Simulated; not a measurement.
# Ge2Ti2Y2, HSE06: a self-consistent calculation at fixed positions

Program: an electronic-structure code (development build), plane waves with its own PAW datasets. The cell is strained, with displaced atoms. It was generated, and needn't be a real material.

## Input

Lengths are in Å, energies in eV and positions fractional. Keys for the starting density, mixing and convergence are left out.

```yaml
crystal:
  lattice:
    - [0.016513, 4.119579, -0.012488]
    - [3.994102, 0.016513, -0.008646]
    - [2.021598, 2.091575, -7.843303]
  atoms:
    - { symbol: Ge, position: [0.124883, 0.108522, 0.730677] }
    - { symbol: Ge, position: [0.866984, 0.88051, 0.270607] }
    - { symbol: Ti, position: [0.51807, 0.011086, 0.985468] }
    - { symbol: Ti, position: [0.989895, 0.503614, 0.998894] }
    - { symbol: "Y", position: [0.316722, 0.309738, 0.346937] }
    - { symbol: "Y", position: [0.691347, 0.67338, 0.668929] }
kpoints:
  mp_grid: { grid: [3, 3, 2], shift: [0, 0, 0] }
magnetization:
  spin_polarized: false
scf:
  occupations: { method: fermi_dirac }
hamiltonian:
  pseudopotentials: { kind: paw }
  xc: hse06
basis:
  ecutwfc: 420
```

## Result

The hybrid ran on the mesh above. Its free energy and density were then corrected to a 5×5×3 mesh, by adding the change that a PBE run showed between the two meshes.

- Free energy: -21295.5801 eV per cell, -3549.2633 eV per atom (its zero depends on the PAW datasets)
- Valence electrons: 74
- k-points at the start of the run: 10
- Spin: not polarised

Electrons near each atom are the smooth valence density's integral over a sphere (radii in Å: Ge 1.40, Ti 1.40, Y 1.40). The spheres may overlap, only waves up to 11 Å⁻¹ are summed, and the values aren't ionic charges.

| Atom | Electrons |
|---|---|
| Ge 1 | 13.17 |
| Ge 2 | 13.08 |
| Ti 3 | 10.72 |
| Ti 4 | 10.71 |
| Y 5 | 8.83 |
| Y 6 | 8.91 |

Long-wave Fourier components of the smooth valence density, as its integral over the cell times exp(-iG·r), in electrons:

| h k l | d, Å | Re | Im |
|---|---|---|---|
| 0 0 1 | 7.833 | 8.50 | 1.61 |
| 1 0 1 | 3.990 | 6.06 | 1.75 |
| 1 0 0 | 3.978 | 10.1 | 2.12 |
| 0 0 2 | 3.916 | -10.3 | 2.51 |
| 0 1 1 | 3.874 | 4.74 | 0.65 |
| 0 1 0 | 3.866 | 11.0 | -0.09 |
| 1 0 2 | 3.244 | -6.15 | -1.66 |
| 1 0 -1 | 3.225 | -5.11 | 1.82 |
| 0 1 2 | 3.179 | -7.06 | -0.08 |
| 0 1 -1 | 3.166 | -4.21 | -0.43 |
| 1 1 1 | 2.879 | 14.6 | 1.14 |
| 1 -1 0 | 2.856 | 14.9 | -1.22 |
| 1 1 2 | 2.709 | -21.8 | -0.38 |
| 1 1 0 | 2.696 | -18.3 | 0.78 |

This state isn't known to be the ground state.
